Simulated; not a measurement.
# BaNbO3, PBEsol: a self-consistent calculation at fixed positions

Program: an electronic-structure code (development build), plane waves with its own PAW datasets. The cell matches entry 2002122 of the Crystallography Open Database, at 0.999 times its volume per atom.

## Input

Lengths are in Å, energies in eV and positions fractional. Keys for the starting density, mixing and convergence are left out.

```yaml
crystal:
  lattice:
    - [4.037988, 0.0, 0.0]
    - [0.0, 4.037988, 0.0]
    - [0.0, 0.0, 4.037988]
  atoms:
    - { symbol: Ba, position: [0.5, 0.5, 0.5] }
    - { symbol: Nb, position: [0.0, 0.0, 0.0] }
    - { symbol: O, position: [0.0, 0.0, 0.5] }
    - { symbol: O, position: [0.5, 0.0, 0.0] }
    - { symbol: O, position: [0.0, 0.5, 0.0] }
kpoints:
  mp_grid: { grid: [5, 5, 5], shift: [0.5, 0.5, 0.5] }
magnetization:
  spin_polarized: false
scf:
  occupations: { method: fermi_dirac }
  lower_state_search: "off"
hamiltonian:
  pseudopotentials: { kind: paw }
  xc: pbesol
basis:
  ecutwfc: 420
```

## Result

- Free energy: -12047.7946 eV per cell, -2409.5589 eV per atom (its zero depends on the PAW datasets)
- Energy extrapolated to zero smearing: -12047.7853 eV per cell
- Valence electrons: 41
- k-points at the start of the run: 10
- Spin: not polarised

Electrons near each atom are the smooth valence density's integral over a sphere (radii in Å: Ba 1.40, Nb 1.40, O 0.95). The spheres may overlap, only waves up to 11 Å⁻¹ are summed, and the values aren't ionic charges.

| Atom | Electrons |
|---|---|
| Ba 1 | 7.44 |
| Nb 2 | 12.08 |
| O 3 | 5.74 |
| O 4 | 5.74 |
| O 5 | 5.74 |

Long-wave Fourier components of the smooth valence density, as its integral over the cell times exp(-iG·r), in electrons:

| h k l | d, Å | Re | Im |
|---|---|---|---|
| 0 0 1 | 4.038 | 8.56 | 0.00 |
| 0 1 0 | 4.038 | 8.56 | 0.00 |
| 1 0 0 | 4.038 | 8.56 | 0.00 |
| 0 1 1 | 2.855 | 5.12 | 0.00 |
| 0 1 -1 | 2.855 | 5.12 | 0.00 |
| 1 0 1 | 2.855 | 5.12 | 0.00 |
| 1 0 -1 | 2.855 | 5.12 | 0.00 |
| 1 1 0 | 2.855 | 5.12 | 0.00 |
| 1 -1 0 | 2.855 | 5.12 | 0.00 |
| 1 1 1 | 2.331 | -7.92 | 0.00 |
| 1 1 -1 | 2.331 | -7.92 | 0.00 |
| 1 -1 1 | 2.331 | -7.92 | 0.00 |
| 1 -1 -1 | 2.331 | -7.92 | 0.00 |
| 0 0 2 | 2.019 | 13.9 | 0.00 |

This state isn't known to be the ground state.
